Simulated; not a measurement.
# AlCu2Mn, PBE0: a self-consistent calculation at fixed positions

Program: an electronic-structure code (development build), plane waves with its own PAW datasets. The cell matches entry 5910083 of the Crystallography Open Database, at 1.028 times its volume per atom.

## Input

Lengths are in Å, energies in eV and positions fractional. Keys for the starting density, mixing and convergence are left out.

```yaml
crystal:
  lattice:
    - [0.0, 3.002929, 3.002929]
    - [3.002929, 0.0, 3.002929]
    - [3.002929, 3.002929, 0.0]
  atoms:
    - { symbol: Al, position: [0.0, 0.0, 0.0] }
    - { symbol: Cu, position: [0.25, 0.25, 0.25], spin: 1.0 }
    - { symbol: Cu, position: [0.75, 0.75, 0.75], spin: 1.0 }
    - { symbol: Mn, position: [0.5, 0.5, 0.5], spin: 4.5 }
kpoints:
  mp_grid: { grid: [5, 5, 5], shift: [0, 0, 0] }
magnetization:
  spin_polarized: true
scf:
  occupations: { method: fermi_dirac, width: 0.0227 }
hamiltonian:
  pseudopotentials: { kind: paw }
  xc: pbe0
basis:
  ecutwfc: 420
```

## Result

- Free energy: -17685.6028 eV per cell, -4421.4007 eV per atom (its zero depends on the PAW datasets)
- Energy extrapolated to zero smearing: -17685.6013 eV per cell
- Valence electrons: 56
- k-points at the start of the run: 10
- Spin: collinear
- Total spin moment of the cell: about 3.9 μB

Electrons near each atom are the smooth valence density's integral over a sphere (radii in Å: Al 1.40, Cu 1.40, Mn 1.40). The spheres may overlap, only waves up to 11 Å⁻¹ are summed, and the values aren't ionic charges. The spin moments are the program's own, from other spheres that don't overlap.

| Atom | Electrons | Spin moment, μB |
|---|---|---|
| Al 1 | 2.31 | -0.11 |
| Cu 2 | 18.81 | -0.01 |
| Cu 3 | 18.81 | -0.01 |
| Mn 4 | 14.34 | 4.07 |

Long-wave Fourier components of the smooth valence density, as its integral over the cell times exp(-iG·r), in electrons:

| h k l | d, Å | Re | Im |
|---|---|---|---|
| 0 0 1 | 3.467 | -10.4 | 0.00 |
| 0 1 0 | 3.467 | -10.4 | 0.00 |
| 1 0 0 | 3.467 | -10.4 | 0.00 |
| 1 1 1 | 3.467 | -10.4 | 0.00 |
| 0 1 1 | 3.003 | -18.4 | 0.00 |
| 1 0 1 | 3.003 | -18.4 | 0.00 |
| 1 1 0 | 3.003 | -18.4 | 0.00 |
| 0 1 -1 | 2.123 | 31.7 | 0.00 |
| 1 0 -1 | 2.123 | 31.7 | 0.00 |
| 1 1 2 | 2.123 | 31.7 | 0.00 |
| 1 2 1 | 2.123 | 31.7 | 0.00 |
| 1 -1 0 | 2.123 | 31.7 | 0.00 |
| 2 1 1 | 2.123 | 31.7 | 0.00 |
| 1 1 -1 | 1.811 | -6.94 | 0.00 |

This state isn't known to be the ground state.
